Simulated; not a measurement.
# TaTe2, r2SCAN: a self-consistent calculation at fixed positions

Program: an electronic-structure code (development build), plane waves with its own PAW datasets. The cell is a known structure type with other elements put in, at an estimated volume. It was generated, and needn't be a real material.

## Input

Lengths are in Å, energies in eV and positions fractional. Keys for the starting density, mixing and convergence are left out.

```yaml
crystal:
  lattice:
    - [-1.838363, 3.17038, 0.0]
    - [1.838363, 0.0, 12.560936]
    - [1.838363, 3.17038, 0.0]
  atoms:
    - { symbol: Ta, position: [0.92, 0.0, 0.92] }
    - { symbol: Te, position: [0.3584, 0.1928, 0.1656] }
    - { symbol: Te, position: [0.1656, 0.8072, 0.3584] }
kpoints:
  mp_grid: { grid: [6, 2, 6], shift: [0.5, 0.0, 0.5] }
magnetization:
  spin_polarized: false
scf:
  occupations: { method: gaussian, width: 0.0193 }
  lower_state_search: "off"
hamiltonian:
  pseudopotentials: { kind: paw }
  xc: r2scan
basis:
  ecutwfc: 500
```

## Result

- Free energy: -23932.3693 eV per cell, -7977.4564 eV per atom (its zero depends on the PAW datasets)
- Energy extrapolated to zero smearing: -23932.3681 eV per cell
- Valence electrons: 45
- k-points at the start of the run: 24
- Spin: not polarised

Electrons near each atom are the smooth valence density's integral over a sphere (radii in Å: Ta 1.40, Te 1.40). The spheres may overlap, only waves up to 11 Å⁻¹ are summed, and the values aren't ionic charges.

| Atom | Electrons |
|---|---|
| Ta 1 | 10.58 |
| Te 2 | 13.94 |
| Te 3 | 13.94 |

Long-wave Fourier components of the smooth valence density, as the integral over the cell of the density times exp(-iG·r), in electrons:

| h k l | d, Å | Re | Im |
|---|---|---|---|
| 0 1 0 | 12.561 | 23.2 | 0.00 |
| 0 2 0 | 6.280 | -10.1 | 0.00 |
| 0 3 0 | 4.187 | -12.1 | 0.00 |
| 1 0 1 | 3.170 | -15.7 | 8.65 |
| 0 0 1 | 3.155 | 4.67 | -12.7 |
| 0 1 1 | 3.155 | 4.67 | -12.7 |
| 1 0 0 | 3.155 | 4.67 | -12.7 |
| 1 -1 0 | 3.155 | 4.67 | -12.7 |
| 0 4 0 | 3.140 | 9.23 | 0.00 |
| 1 1 1 | 3.074 | -3.11 | 6.52 |
| 1 -1 1 | 3.074 | -3.11 | 6.52 |
| 0 1 -1 | 2.973 | 5.82 | -7.58 |
| 0 2 1 | 2.973 | 5.82 | 7.58 |
| 1 1 0 | 2.973 | 5.82 | 7.58 |

This state isn't known to be the ground state.
